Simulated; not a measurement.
# NiSi3P4, a composed functional: a self-consistent calculation at fixed positions

Program: an electronic-structure code (development build), plane waves with its own PAW datasets. The cell matches entry 1535789 of the Crystallography Open Database, at 1.014 times its volume per atom.

## Input

Lengths are in Å, energies in eV and positions fractional. Keys for the starting density, mixing and convergence are left out.

```yaml
crystal:
  lattice:
    - [0.0, 5.183584, 0.0]
    - [5.183584, 0.0, 0.0]
    - [2.591792, 2.591792, -5.198855]
  atoms:
    - { symbol: Ni, position: [0.0, 0.0, 0.0] }
    - { symbol: Si, position: [0.5, 0.5, 0.0] }
    - { symbol: P, position: [0.6386, 0.1242, 0.2372] }
    - { symbol: P, position: [0.8758, 0.8758, 0.7628] }
    - { symbol: P, position: [0.1242, 0.6386, 0.2372] }
    - { symbol: P, position: [0.3614, 0.3614, 0.7628] }
    - { symbol: Si, position: [0.25, 0.75, 0.5] }
    - { symbol: Si, position: [0.75, 0.25, 0.5] }
kpoints:
  mp_grid: { grid: [2, 2, 2], shift: [0, 0, 0] }
magnetization:
  spin_polarized: false
scf:
  occupations: { method: fermi_dirac }
hamiltonian:
  pseudopotentials: { kind: paw }
  xc:
    exchange: pbe
    correlation: pbe
    exx: { coeff: 0.413, omega: 0.155 }
total_charge: -1
basis:
  ecutwfc: 420
```

## Result

The hybrid ran on the mesh above. Its free energy and density were then corrected to a 4×4×4 mesh, by adding the change that a PBE run showed between the two meshes.

- Free energy: -10765.2458 eV per cell, -1345.6557 eV per atom (its zero depends on the PAW datasets)
- Valence electrons: 51
- k-points at the start of the run: 4
- Spin: not polarised

Electrons near each atom are the smooth valence density's integral over a sphere (radii in Å: Ni 1.38, Si 1.40, P 1.39). The spheres may overlap, only waves up to 11 Å⁻¹ are summed, and the values aren't ionic charges.

| Atom | Electrons |
|---|---|
| Ni 1 | 18.49 |
| Si 2 | 3.82 |
| P 3 | 5.03 |
| P 4 | 5.03 |
| P 5 | 5.03 |
| P 6 | 5.03 |
| Si 7 | 3.69 |
| Si 8 | 3.69 |

Long-wave Fourier components of the smooth valence density, as its integral over the cell times exp(-iG·r), in electrons:

| h k l | d, Å | Re | Im |
|---|---|---|---|
| 0 0 1 | 5.199 | 15.0 | 0.00 |
| 0 1 0 | 4.639 | 14.2 | 0.00 |
| 0 1 1 | 4.639 | 14.2 | 0.00 |
| 1 0 0 | 4.639 | 14.2 | 0.00 |
| 1 0 1 | 4.639 | 14.2 | 0.00 |
| 1 1 1 | 3.665 | 13.4 | 0.00 |
| 1 -1 0 | 3.665 | 13.4 | 0.00 |
| 1 1 0 | 2.996 | 16.9 | 7.05 |
| 1 1 2 | 2.996 | 16.9 | -7.05 |
| 1 -1 1 | 2.996 | 16.9 | 7.05 |
| 1 -1 -1 | 2.996 | 16.9 | -7.05 |
| 0 1 2 | 2.881 | 12.5 | 0.00 |
| 0 1 -1 | 2.881 | 12.5 | 0.00 |
| 1 0 2 | 2.881 | 12.5 | 0.00 |

This state isn't known to be the ground state.
